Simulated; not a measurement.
# MnNbF6, r2SCAN: a self-consistent calculation at fixed positions

Program: an electronic-structure code (development build), plane waves with its own PAW datasets. The cell matches entry 1507759 of the Crystallography Open Database, at 0.990 times its volume per atom.

## Input

Lengths are in Å, energies in eV and positions fractional. Keys for the starting density, mixing and convergence are left out.

```yaml
crystal:
  lattice:
    - [2.6834124, 1.54927326, 4.78347038]
    - [-2.6834124, 1.54927326, 4.78347038]
    - [0.0, -3.09853655, 4.78347038]
  atoms:
    - { symbol: Mn, position: [0.5, 0.5, 0.5] }
    - { symbol: Nb, position: [0.0, 0.0, 0.0] }
    - { symbol: F, position: [0.3427, 0.1392, 0.7608] }
    - { symbol: F, position: [0.7608, 0.3427, 0.1392] }
    - { symbol: F, position: [0.1392, 0.7608, 0.3427] }
    - { symbol: F, position: [0.6573, 0.8608, 0.2392] }
    - { symbol: F, position: [0.2392, 0.6573, 0.8608] }
    - { symbol: F, position: [0.8608, 0.2392, 0.6573] }
kpoints:
  mp_grid: { grid: [4, 4, 4], shift: [0.5, 0.5, 0.5] }
magnetization:
  spin_polarized: false
scf:
  occupations: { method: fermi_dirac }
  lower_state_search: "off"
hamiltonian:
  pseudopotentials: { kind: paw }
  xc: r2scan
basis:
  ecutwfc: 500
```

## Result

- Free energy: -13330.0157 eV per cell, -1666.2520 eV per atom (its zero depends on the PAW datasets)
- Energy extrapolated to zero smearing: -13329.9401 eV per cell
- Valence electrons: 70
- k-points at the start of the run: 12
- Spin: not polarised

Electrons near each atom are the smooth valence density's integral over a sphere (radii in Å: Mn 1.40, Nb 1.40, F 0.96). The spheres may overlap, only waves up to 11 Å⁻¹ are summed, and the values aren't ionic charges.

| Atom | Electrons |
|---|---|
| Mn 1 | 14.27 |
| Nb 2 | 11.83 |
| F 3 | 6.76 |
| F 4 | 6.76 |
| F 5 | 6.76 |
| F 6 | 6.76 |
| F 7 | 6.76 |
| F 8 | 6.76 |

Long-wave Fourier components of the smooth valence density, as the integral over the cell of the density times exp(-iG·r), in electrons:

| h k l | d, Å | Re | Im |
|---|---|---|---|
| 1 1 1 | 4.784 | -1.48 | 0.00 |
| 0 0 1 | 4.422 | -1.33 | 0.00 |
| 0 1 0 | 4.422 | -1.33 | 0.00 |
| 1 0 0 | 4.422 | -1.33 | 0.00 |
| 0 1 1 | 3.901 | 27.4 | 0.00 |
| 1 0 1 | 3.901 | 27.4 | 0.00 |
| 1 1 0 | 3.901 | 27.4 | 0.00 |
| 1 1 2 | 2.840 | 9.89 | 0.00 |
| 1 2 1 | 2.840 | 9.89 | 0.00 |
| 2 1 1 | 2.840 | 9.89 | 0.00 |
| 0 1 -1 | 2.683 | 2.16 | 0.00 |
| 1 0 -1 | 2.683 | 2.16 | 0.00 |
| 1 -1 0 | 2.683 | 2.16 | 0.00 |
| 1 2 2 | 2.442 | -4.89 | 0.00 |

This state isn't known to be the ground state. Spin polarisation was switched off, and a magnetic state may lie much lower.
